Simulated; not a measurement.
# O6Co2Yb2, PBE +U: a self-consistent calculation at fixed positions

Program: an electronic-structure code (development build), plane waves with its own PAW datasets. The cell is a known structure type with other elements put in, at an estimated volume. It was generated, and needn't be a real material.

## Input

Lengths are in Å, energies in eV and positions fractional. Keys for the starting density, mixing and convergence are left out.

```yaml
crystal:
  lattice:
    - [3.62301444, 3.62301444, 0.0]
    - [0.0, 3.62301444, 3.62301444]
    - [3.62301444, 0.0, 3.62301444]
  atoms:
    - { symbol: O, position: [0.0, 0.5, 0.5] }
    - { symbol: O, position: [0.5, 0.0, 0.0] }
    - { symbol: O, position: [0.0, 0.5, 0.0] }
    - { symbol: O, position: [0.5, 0.0, 0.5] }
    - { symbol: O, position: [0.0, 0.0, 0.5] }
    - { symbol: O, position: [0.5, 0.5, 0.0] }
    - { symbol: Co, position: [0.25, 0.25, 0.25] }
    - { symbol: Co, position: [0.75, 0.75, 0.75] }
    - { symbol: Yb, position: [0.0, 0.0, 0.0] }
    - { symbol: Yb, position: [0.5, 0.5, 0.5] }
kpoints:
  mp_grid: { grid: [4, 4, 4], shift: [0.0, 0.0, 0.0] }
magnetization:
  spin_polarized: true
scf:
  occupations: { method: fermi_dirac }
hamiltonian:
  pseudopotentials: { kind: paw }
  xc: pbe
  hubbard:
    projectors: all-electron-atomic
    sites: [{ species: Co, l: d, u_eff: 3.6 }]
basis:
  ecutwfc: 420
```

## Result

- Free energy: -41245.1627 eV per cell, -4124.5163 eV per atom (its zero depends on the PAW datasets)
- Energy extrapolated to zero smearing: -41244.9723 eV per cell
- Valence electrons: 118
- k-points at the start of the run: 8
- Spin: collinear
- Total spin moment of the cell: about 1.8 μB

Electrons near each atom are the smooth valence density's integral over a sphere (radii in Å: O 0.95, Co 1.39, Yb 1.40). The spheres may overlap, only waves up to 11 Å⁻¹ are summed, and the values aren't ionic charges. The spin moments are the program's own, from other spheres that don't overlap.

| Atom | Electrons | Spin moment, μB |
|---|---|---|
| O 1 | 5.79 | 0.06 |
| O 2 | 5.79 | 0.06 |
| O 3 | 5.79 | 0.06 |
| O 4 | 5.79 | 0.06 |
| O 5 | 5.79 | 0.06 |
| O 6 | 5.79 | 0.06 |
| Co 7 | 19.04 | 0.09 |
| Co 8 | 19.04 | 0.09 |
| Yb 9 | 22.02 | 0.61 |
| Yb 10 | 22.02 | 0.61 |

Long-wave Fourier components of the smooth valence density, as the integral over the cell of the density times exp(-iG·r), in electrons:

| h k l | d, Å | Re | Im |
|---|---|---|---|
| 0 1 1 | 3.623 | -0.80 | 0.00 |
| 1 0 1 | 3.623 | -0.80 | 0.00 |
| 1 1 0 | 3.623 | -0.80 | 0.00 |
| 1 2 1 | 2.562 | 44.3 | 0.00 |
| 1 -1 0 | 2.562 | 44.3 | 0.00 |
| 0 1 -1 | 2.562 | 44.3 | 0.00 |
| 1 0 -1 | 2.562 | 44.3 | 0.00 |
| 1 1 2 | 2.562 | 44.3 | 0.00 |
| 2 1 1 | 2.562 | 44.3 | 0.00 |
| 0 0 2 | 2.092 | 24.3 | 0.00 |
| 0 2 0 | 2.092 | 24.3 | 0.00 |
| 2 0 0 | 2.092 | 24.3 | 0.00 |
| 2 2 2 | 2.092 | 24.3 | 0.00 |
| 0 2 2 | 1.812 | 54.1 | 0.00 |

This state isn't known to be the ground state.
